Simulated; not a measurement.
# I6Ag2Pb2, a composed functional: a self-consistent calculation at fixed positions

Program: an electronic-structure code (development build), plane waves with its own PAW datasets. The cell is a known structure type with other elements put in, then strained and with its atoms displaced. It was generated, and needn't be a real material.

## Input

Lengths are in Å, energies in eV and positions fractional. Keys for the starting density, mixing and convergence are left out.

```yaml
crystal:
  lattice:
    - [4.42167, -0.082223, -0.001419]
    - [2.343147, -7.169748, 0.133373]
    - [0.003638, 0.213614, -11.899358]
  atoms:
    - { symbol: I, position: [0.921915, 0.149073, 0.749781] }
    - { symbol: I, position: [0.081986, 0.835135, 0.248644] }
    - { symbol: Ag, position: [0.246015, 0.507167, 0.749971] }
    - { symbol: Ag, position: [0.756789, 0.499281, 0.251136] }
    - { symbol: I, position: [0.627633, 0.714321, 0.943251] }
    - { symbol: I, position: [0.354625, 0.286611, 0.446615] }
    - { symbol: I, position: [0.354267, 0.279984, 0.052741] }
    - { symbol: I, position: [0.632795, 0.722937, 0.561088] }
    - { symbol: Pb, position: [0.001454, 0.000288, 0.001751] }
    - { symbol: Pb, position: [0.003777, 0.996028, 0.503173] }
kpoints:
  mp_grid: { grid: [4, 3, 2], shift: [0.5, 0.5, 0.5] }
magnetization:
  spin_polarized: false
scf:
  occupations: { method: fermi_dirac }
  lower_state_search: "off"
hamiltonian:
  pseudopotentials: { kind: paw }
  xc:
    exchange: { pbe: { weight: 1.0, kappa: 0.932, mu: 0.1619 } }
    correlation: { pbe: { weight: 1.0, beta: 0.0332 } }
basis:
  ecutwfc: 420
```

## Result

- Free energy: -83678.7728 eV per cell, -8367.8773 eV per atom (its zero depends on the PAW datasets)
- Energy extrapolated to zero smearing: -83678.7727 eV per cell
- Valence electrons: 168
- k-points at the start of the run: 12
- Spin: not polarised

Electrons near each atom are the smooth valence density's integral over a sphere (radii in Å: I 1.40, Ag 1.40, Pb 1.40). The spheres may overlap, only waves up to 11 Å⁻¹ are summed, and the values aren't ionic charges.

| Atom | Electrons |
|---|---|
| I 1 | 15.07 |
| I 2 | 15.07 |
| Ag 3 | 17.70 |
| Ag 4 | 17.70 |
| I 5 | 15.10 |
| I 6 | 15.09 |
| I 7 | 15.10 |
| I 8 | 15.10 |
| Pb 9 | 11.93 |
| Pb 10 | 11.92 |

Long-wave Fourier components of the smooth valence density, as its integral over the cell times exp(-iG·r), in electrons:

| h k l | d, Å | Re | Im |
|---|---|---|---|
| 0 0 1 | 11.893 | 0.16 | 1.25 |
| 0 1 0 | 7.121 | -6.06 | 1.89 |
| 0 1 -1 | 6.211 | -3.87 | -1.59 |
| 0 1 1 | 6.013 | 3.80 | 0.97 |
| 0 0 2 | 5.947 | 4.56 | -1.24 |
| 0 1 -2 | 4.649 | 28.2 | -0.63 |
| 0 1 2 | 4.484 | 29.4 | -4.00 |
| 1 1 0 | 4.266 | 10.4 | -0.56 |
| 1 0 0 | 4.177 | 9.63 | -2.19 |
| 1 1 -1 | 4.027 | 5.04 | -2.38 |
| 1 1 1 | 4.003 | -4.21 | 0.47 |
| 0 0 3 | 3.964 | 1.09 | 1.55 |
| 1 0 1 | 3.956 | 4.42 | -1.43 |
| 1 0 -1 | 3.926 | -4.98 | 0.98 |

This state isn't known to be the ground state.
